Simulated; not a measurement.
# CuI, PBE: a self-consistent calculation at fixed positions

Program: an electronic-structure code (development build), plane waves with its own PAW datasets. The cell matches entry 9008844 of the Crystallography Open Database, at 0.977 times its volume per atom.

## Input

Lengths are in Å, energies in eV and positions fractional. Keys for the starting density, mixing and convergence are left out.

```yaml
crystal:
  lattice:
    - [0.0, 2.99816825, 2.99816825]
    - [2.99816825, 0.0, 2.99816825]
    - [2.99816825, 2.99816825, 0.0]
  atoms:
    - { symbol: Cu, position: [0.0, 0.0, 0.0] }
    - { symbol: I, position: [0.25, 0.25, 0.25] }
kpoints:
  mp_grid: { grid: [5, 5, 5], shift: [0.0, 0.0, 0.0] }
magnetization:
  spin_polarized: false
scf:
  occupations: { method: gaussian, width: 0.0429 }
  lower_state_search: "off"
hamiltonian:
  pseudopotentials: { kind: paw }
  xc: pbe
basis:
  ecutwfc: 420
```

## Result

- Free energy: -14138.3449 eV per cell, -7069.1725 eV per atom (its zero depends on the PAW datasets)
- Energy extrapolated to zero smearing: -14138.3449 eV per cell
- Valence electrons: 36
- k-points at the start of the run: 10
- Spin: not polarised

Electrons near each atom are the smooth valence density's integral over a sphere (radii in Å: Cu 1.40, I 1.40). The spheres may overlap, only waves up to 11 Å⁻¹ are summed, and the values aren't ionic charges.

| Atom | Electrons |
|---|---|
| Cu 1 | 18.55 |
| I 2 | 15.23 |

Long-wave Fourier components of the smooth valence density, as its integral over the cell times exp(-iG·r), in electrons:

| h k l | d, Å | Re | Im |
|---|---|---|---|
| 0 0 1 | 3.462 | 15.5 | -11.3 |
| 0 1 0 | 3.462 | 15.5 | -11.3 |
| 1 0 0 | 3.462 | 15.5 | -11.3 |
| 1 1 1 | 3.462 | 15.5 | 11.3 |
| 0 1 1 | 2.998 | 4.48 | 0.00 |
| 1 0 1 | 2.998 | 4.48 | 0.00 |
| 1 1 0 | 2.998 | 4.48 | 0.00 |
| 0 1 -1 | 2.120 | 18.9 | 0.00 |
| 1 0 -1 | 2.120 | 18.9 | 0.00 |
| 1 1 2 | 2.120 | 18.9 | 0.00 |
| 1 2 1 | 2.120 | 18.9 | 0.00 |
| 1 -1 0 | 2.120 | 18.9 | 0.00 |
| 2 1 1 | 2.120 | 18.9 | 0.00 |
| 1 1 -1 | 1.808 | 10.5 | -5.62 |

This state isn't known to be the ground state.
